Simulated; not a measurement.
# W2Fe2O8, PBE +U: a self-consistent calculation at fixed positions

Program: an electronic-structure code (development build), plane waves with its own PAW datasets. The cell is a slab in vacuum. It was generated, and needn't be a real material.

## Input

Lengths are in Å, energies in eV and positions fractional. Keys for the starting density, mixing and convergence are left out.

```yaml
crystal:
  lattice:
    - [5.856692, 0.0, 0.0]
    - [-0.086594, 4.950836, 0.0]
    - [0.0, 0.0, 20.73636464]
  atoms:
    - { symbol: W, position: [0.180434, 0.248001, 0.40990792], spin: 1.0 }
    - { symbol: W, position: [0.812231, 0.758558, 0.41035757], spin: 1.0 }
    - { symbol: Fe, position: [0.317367, 0.737756, 0.52804407], spin: 4.0 }
    - { symbol: Fe, position: [0.668731, 0.245496, 0.52385573], spin: 4.0 }
    - { symbol: O, position: [0.11117, 0.59295, 0.4600386], spin: 0.0 }
    - { symbol: O, position: [0.120702, 0.899648, 0.59009209], spin: 0.0 }
    - { symbol: O, position: [0.895774, 0.405729, 0.58531986], spin: 0.0 }
    - { symbol: O, position: [0.888597, 0.086175, 0.45678749], spin: 0.0 }
    - { symbol: O, position: [0.396743, 0.097263, 0.46874274], spin: 0.0 }
    - { symbol: O, position: [0.393937, 0.411732, 0.58101052], spin: 0.0 }
    - { symbol: O, position: [0.584234, 0.897989, 0.57864969], spin: 0.0 }
    - { symbol: O, position: [0.598044, 0.593262, 0.46696098], spin: 0.0 }
kpoints:
  mp_grid: { grid: [3, 4, 1], shift: [0.0, 0.0, 0.0] }
magnetization:
  spin_polarized: true
scf:
  occupations: { method: fermi_dirac }
hamiltonian:
  pseudopotentials: { kind: paw }
  xc: pbe
  hubbard:
    projectors: all-electron-ortho-atomic
    sites:
      - { species: Fe, l: d, u_eff: 2.88 }
      - { species: W, l: d, u_eff: 3.05 }
efield:
  axis: 3
  dipole_correction: true
basis:
  ecutwfc: 420
```

## Result

- Free energy: -34241.4970 eV per cell, -2853.4581 eV per atom (its zero depends on the PAW datasets)
- Energy extrapolated to zero smearing: -34241.4319 eV per cell
- Valence electrons: 108
- k-points at the start of the run: 7
- Spin: collinear
- Total spin moment of the cell: about -0.1 μB

Electrons near each atom are the smooth valence density's integral over a sphere (radii in Å: W 1.40, Fe 1.40, O 0.95). The spheres may overlap, only waves up to 11 Å⁻¹ are summed, and the values aren't ionic charges. The spin moments are the program's own, from other spheres that don't overlap.

| Atom | Electrons | Spin moment, μB |
|---|---|---|
| W 1 | 12.32 | -1.00 |
| W 2 | 12.46 | -0.94 |
| Fe 3 | 15.65 | 3.45 |
| Fe 4 | 15.35 | 3.67 |
| O 5 | 5.66 | -0.01 |
| O 6 | 5.25 | -0.75 |
| O 7 | 5.22 | -0.85 |
| O 8 | 5.73 | -0.02 |
| O 9 | 5.67 | 0.11 |
| O 10 | 5.34 | -0.29 |
| O 11 | 5.36 | -0.28 |
| O 12 | 5.68 | 0.11 |

Long-wave Fourier components of the smooth valence density, as the integral over the cell of the density times exp(-iG·r), in electrons:

| h k l | d, Å | Re | Im |
|---|---|---|---|
| 0 0 1 | 20.736 | -98.3 | -2.87 |
| 0 0 2 | 10.368 | 72.6 | 3.69 |
| 0 0 3 | 6.912 | -40.0 | -1.98 |
| 1 0 0 | 5.856 | -4.73 | -1.57 |
| 1 0 1 | 5.635 | 7.48 | -6.01 |
| 1 0 -1 | 5.635 | 4.99 | 8.65 |
| 0 0 4 | 5.184 | 10.3 | -1.03 |
| 1 0 2 | 5.099 | -12.1 | 12.1 |
| 1 0 -2 | 5.099 | -7.85 | -13.4 |
| 0 1 0 | 4.951 | -0.29 | 0.63 |
| 0 1 1 | 4.816 | -0.28 | -1.17 |
| 0 1 -1 | 4.816 | 1.07 | 0.20 |
| 1 0 3 | 4.468 | 16.4 | -15.3 |
| 1 0 -3 | 4.468 | 11.6 | 15.0 |

This state isn't known to be the ground state.
